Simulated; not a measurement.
# Ni2SnCu, PBE with spin-orbit coupling: a self-consistent calculation at fixed positions

Program: an electronic-structure code (development build), plane waves with its own PAW datasets. The cell is a known structure type with other elements put in, at an estimated volume. It was generated, and needn't be a real material.

## Input

Lengths are in Å, energies in eV and positions fractional. Keys for the starting density, mixing and convergence are left out.

```yaml
crystal:
  lattice:
    - [0.0, 2.97665763, 2.97665763]
    - [2.97665763, 0.0, 2.97665763]
    - [2.97665763, 2.97665763, 0.0]
  atoms:
    - { symbol: Ni, position: [0.25, 0.25, 0.25], spin: 2, spin_axis: [0.70711, 0.70711, 0.0] }
    - { symbol: Ni, position: [0.75, 0.75, 0.75], spin: 2, spin_axis: [0.70711, 0.70711, 0.0] }
    - { symbol: Sn, position: [0.5, 0.5, 0.5] }
    - { symbol: Cu, position: [0.0, 0.0, 0.0], spin: 1, spin_axis: [0.70711, 0.70711, 0.0] }
kpoints:
  mp_grid: { grid: [5, 5, 5], shift: [0.0, 0.0, 0.0] }
magnetization:
  noncollinear: true
  spin_orbit: true
scf:
  occupations: { method: methfessel_paxton, width: 0.1976 }
hamiltonian:
  pseudopotentials: { kind: paw_fr }
  xc: pbe
basis:
  ecutwfc: 420
```

## Result

- Free energy: -24332.4990 eV per cell, -6083.1247 eV per atom (its zero depends on the PAW datasets)
- Energy extrapolated to zero smearing: -24332.4984 eV per cell
- Valence electrons: 69
- k-points at the start of the run: 27
- Spin: spinor wavefunctions, with every site's spin moment under 0.01 μB

Electrons near each atom are the smooth valence density's integral over a sphere (radii in Å: Ni 1.38, Sn 1.40, Cu 1.40). The spheres may overlap, only waves up to 11 Å⁻¹ are summed, and the values aren't ionic charges.

| Atom | Electrons |
|---|---|
| Ni 1 | 17.90 |
| Ni 2 | 17.90 |
| Sn 3 | 12.62 |
| Cu 4 | 18.85 |

Long-wave Fourier components of the smooth valence density, as its integral over the cell times exp(-iG·r), in electrons:

| h k l | d, Å | Re | Im |
|---|---|---|---|
| 0 0 1 | 3.437 | 6.33 | 0.00 |
| 0 1 0 | 3.437 | 6.33 | 0.00 |
| 1 0 0 | 3.437 | 6.33 | 0.00 |
| 1 1 1 | 3.437 | 6.33 | 0.00 |
| 0 1 1 | 2.977 | -4.58 | 0.00 |
| 1 0 1 | 2.977 | -4.58 | 0.00 |
| 1 1 0 | 2.977 | -4.58 | 0.00 |
| 0 1 -1 | 2.105 | 39.2 | 0.00 |
| 1 0 -1 | 2.105 | 39.2 | 0.00 |
| 1 1 2 | 2.105 | 39.2 | 0.00 |
| 1 2 1 | 2.105 | 39.2 | 0.00 |
| 1 -1 0 | 2.105 | 39.2 | 0.00 |
| 2 1 1 | 2.105 | 39.2 | 0.00 |
| 0 1 2 | 1.795 | 5.91 | 0.00 |

This state isn't known to be the ground state.
